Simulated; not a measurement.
# BaNd2NiO5, r2SCAN: a self-consistent calculation at fixed positions

Program: an electronic-structure code (development build), plane waves with its own PAW datasets. The cell is a slab in vacuum. It was generated, and needn't be a real material.

## Input

Lengths are in Å, energies in eV and positions fractional. Keys for the starting density, mixing and convergence are left out.

```yaml
crystal:
  lattice:
    - [10.909932, 0.0, 0.0]
    - [0.690876, 3.798693, 0.0]
    - [0.0, 0.0, 11.89149]
  atoms:
    - { symbol: Ba, position: [0.818312, 0.099769, 0.113312] }
    - { symbol: Nd, position: [0.456955, 0.285775, 0.078461] }
    - { symbol: Nd, position: [0.164532, 0.926154, 0.137172] }
    - { symbol: Ni, position: [0.569458, 0.705416, 0.250276] }
    - { symbol: O, position: [0.013053, 0.511972, 0.16162] }
    - { symbol: O, position: [0.245509, 0.378785, 0.022111] }
    - { symbol: O, position: [0.604216, 0.702694, 0.060408] }
    - { symbol: O, position: [0.380179, 0.79569, 0.200986] }
    - { symbol: O, position: [0.576573, 0.224108, 0.250156] }
kpoints:
  mp_grid: { grid: [2, 5, 1], shift: [0.0, 0.0, 0.0] }
magnetization:
  spin_polarized: false
scf:
  occupations: { method: fermi_dirac }
  lower_state_search: standard
hamiltonian:
  pseudopotentials: { kind: paw }
  xc: r2scan
basis:
  ecutwfc: 500
```

## Result

- Free energy: -29343.2597 eV per cell, -3260.3622 eV per atom (its zero depends on the PAW datasets)
- Energy extrapolated to zero smearing: -29342.8467 eV per cell
- Valence electrons: 86
- k-points at the start of the run: 6
- Spin: not polarised

Electrons near each atom are the smooth valence density's integral over a sphere (radii in Å: Ba 1.40, Nd 1.40, Ni 1.38, O 0.95). The spheres may overlap, only waves up to 11 Å⁻¹ are summed, and the values aren't ionic charges.

| Atom | Electrons |
|---|---|
| Ba 1 | 7.30 |
| Nd 2 | 11.44 |
| Nd 3 | 11.37 |
| Ni 4 | 17.62 |
| O 5 | 5.55 |
| O 6 | 5.57 |
| O 7 | 5.55 |
| O 8 | 5.58 |
| O 9 | 5.63 |

Long-wave Fourier components of the smooth valence density, as its integral over the cell times exp(-iG·r), in electrons:

| h k l | d, Å | Re | Im |
|---|---|---|---|
| 0 0 1 | 11.892 | 43.3 | -59.5 |
| 1 0 0 | 10.734 | -26.4 | -3.34 |
| 1 0 1 | 7.968 | -4.31 | 12.1 |
| 1 0 -1 | 7.968 | -7.72 | -28.3 |
| 0 0 2 | 5.946 | -14.3 | -41.3 |
| 2 0 0 | 5.367 | 15.0 | -17.0 |
| 1 0 2 | 5.201 | 4.43 | -7.75 |
| 1 0 -2 | 5.201 | 18.3 | -8.94 |
| 2 0 1 | 4.892 | -15.2 | -18.1 |
| 2 0 -1 | 4.892 | 15.3 | 14.2 |
| 2 0 2 | 3.984 | -16.5 | 8.73 |
| 2 0 -2 | 3.984 | -14.0 | 15.2 |
| 0 0 3 | 3.964 | -11.8 | -1.79 |
| 1 1 0 | 3.801 | 1.55 | -8.51 |

This state isn't known to be the ground state.
